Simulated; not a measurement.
# LaBi2O3CI, PBE: a self-consistent calculation at fixed positions

Program: an electronic-structure code (development build), plane waves with its own PAW datasets. The cell is a crystal's, with a point defect. It was generated, and needn't be a real material.

## Input

Lengths are in Å, energies in eV and positions fractional. Keys for the starting density, mixing and convergence are left out.

```yaml
crystal:
  lattice:
    - [4.020878, -0.002185, -1.4e-05]
    - [-0.002185, 4.084068, 0.001983]
    - [-3.5e-05, 0.004787, 9.815938]
  atoms:
    - { symbol: La, position: [0.959366, 0.031873, 0.004559] }
    - { symbol: Bi, position: [0.460591, 0.548102, 0.729758] }
    - { symbol: Bi, position: [0.521469, 0.500055, 0.275014] }
    - { symbol: O, position: [0.529213, 0.962749, 0.833633] }
    - { symbol: C, position: [0.942119, 0.521864, 0.837052] }
    - { symbol: O, position: [0.507084, 0.968252, 0.158312] }
    - { symbol: O, position: [0.935512, 0.486218, 0.135925] }
    - { symbol: I, position: [0.009542, 0.017555, 0.48376] }
kpoints:
  mp_grid: { grid: [5, 5, 2], shift: [0.5, 0.0, 0.5] }
magnetization:
  spin_polarized: false
scf:
  occupations: { method: fermi_dirac, width: 0.0677 }
  lower_state_search: "off"
hamiltonian:
  pseudopotentials: { kind: paw }
  xc: pbe
basis:
  ecutwfc: 420
```

## Result

- Free energy: -40508.3292 eV per cell, -5063.5412 eV per atom (its zero depends on the PAW datasets)
- Energy extrapolated to zero smearing: -40508.3017 eV per cell
- Valence electrons: 80
- k-points at the start of the run: 25
- Spin: not polarised

Electrons near each atom are the smooth valence density's integral over a sphere (radii in Å: La 1.40, Bi 1.40, O 0.95, C 1.06, I 1.40). The spheres may overlap, only waves up to 11 Å⁻¹ are summed, and the values aren't ionic charges.

| Atom | Electrons |
|---|---|
| La 1 | 8.31 |
| Bi 2 | 12.99 |
| Bi 3 | 12.63 |
| O 4 | 5.67 |
| C 5 | 3.53 |
| O 6 | 5.64 |
| O 7 | 5.66 |
| I 8 | 15.10 |

Long-wave Fourier components of the smooth valence density, as its integral over the cell times exp(-iG·r), in electrons:

| h k l | d, Å | Re | Im |
|---|---|---|---|
| 0 0 1 | 9.816 | 1.88 | -2.83 |
| 0 0 2 | 4.908 | -8.26 | 0.26 |
| 0 1 0 | 4.084 | 0.68 | 2.61 |
| 1 0 0 | 4.021 | -3.99 | 3.95 |
| 0 1 1 | 3.772 | -7.09 | 1.24 |
| 0 1 -1 | 3.769 | 0.55 | 0.61 |
| 1 0 -1 | 3.721 | -8.05 | 7.17 |
| 1 0 1 | 3.721 | -0.99 | 2.17 |
| 0 0 3 | 3.272 | -14.7 | -7.17 |
| 0 1 2 | 3.141 | 27.6 | -1.83 |
| 0 1 -2 | 3.138 | 27.5 | -8.78 |
| 1 0 -2 | 3.110 | 32.3 | 0.79 |
| 1 0 2 | 3.110 | 32.0 | -0.25 |
| 1 -1 0 | 2.867 | 12.4 | 5.43 |

This state isn't known to be the ground state.
